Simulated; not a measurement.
# In4Co4, r2SCAN: a self-consistent calculation at fixed positions

Program: an electronic-structure code (development build), plane waves with its own PAW datasets. The cell is a known structure type with other elements put in, at an estimated volume. It was generated, and needn't be a real material.

## Input

Lengths are in Å, energies in eV and positions fractional. Keys for the starting density, mixing and convergence are left out.

```yaml
crystal:
  lattice:
    - [5.78397464, 0.0, 0.0]
    - [0.0, 3.71129645, 0.0]
    - [0.0, 0.0, 6.43461113]
  atoms:
    - { symbol: In, position: [0.2745, 0.25, 0.9184] }
    - { symbol: In, position: [0.2255, 0.75, 0.4184] }
    - { symbol: In, position: [0.7745, 0.25, 0.5816] }
    - { symbol: In, position: [0.7255, 0.75, 0.0816] }
    - { symbol: Co, position: [0.9953, 0.25, 0.2229] }
    - { symbol: Co, position: [0.5047, 0.75, 0.7229] }
    - { symbol: Co, position: [0.4953, 0.25, 0.2771] }
    - { symbol: Co, position: [0.0047, 0.75, 0.7771] }
kpoints:
  mp_grid: { grid: [3, 5, 3], shift: [0.0, 0.5, 0.5] }
magnetization:
  spin_polarized: false
scf:
  occupations: { method: fermi_dirac }
  lower_state_search: "off"
hamiltonian:
  pseudopotentials: { kind: paw }
  xc: r2scan
basis:
  ecutwfc: 500
```

## Result

- Free energy: -42969.1058 eV per cell, -5371.1382 eV per atom (its zero depends on the PAW datasets)
- Energy extrapolated to zero smearing: -42968.9163 eV per cell
- Valence electrons: 120
- k-points at the start of the run: 12
- Spin: not polarised

Electrons near each atom are the smooth valence density's integral over a sphere (radii in Å: In 1.40, Co 1.39). The spheres may overlap, only waves up to 11 Å⁻¹ are summed, and the values aren't ionic charges.

| Atom | Electrons |
|---|---|
| In 1 | 11.71 |
| In 2 | 11.71 |
| In 3 | 11.71 |
| In 4 | 11.71 |
| Co 5 | 16.62 |
| Co 6 | 16.62 |
| Co 7 | 16.62 |
| Co 8 | 16.62 |

Long-wave Fourier components of the smooth valence density, as its integral over the cell times exp(-iG·r), in electrons:

| h k l | d, Å | Re | Im |
|---|---|---|---|
| 1 0 1 | 4.302 | 4.69 | 0.00 |
| 1 0 -1 | 4.302 | 4.69 | 0.00 |
| 0 0 2 | 3.217 | -32.7 | 0.00 |
| 0 1 1 | 3.215 | -35.9 | 0.00 |
| 0 1 -1 | 3.215 | 35.9 | 0.00 |
| 2 0 0 | 2.892 | 21.4 | 0.00 |
| 1 0 2 | 2.812 | 24.5 | 0.00 |
| 1 0 -2 | 2.812 | -24.5 | 0.00 |
| 1 1 1 | 2.810 | -24.2 | 0.00 |
| 1 1 -1 | 2.810 | -24.2 | 0.00 |
| 1 -1 1 | 2.810 | 24.2 | 0.00 |
| 1 -1 -1 | 2.810 | 24.2 | 0.00 |
| 2 0 1 | 2.638 | -1.28 | 0.00 |
| 2 0 -1 | 2.638 | 1.28 | 0.00 |

This state isn't known to be the ground state.
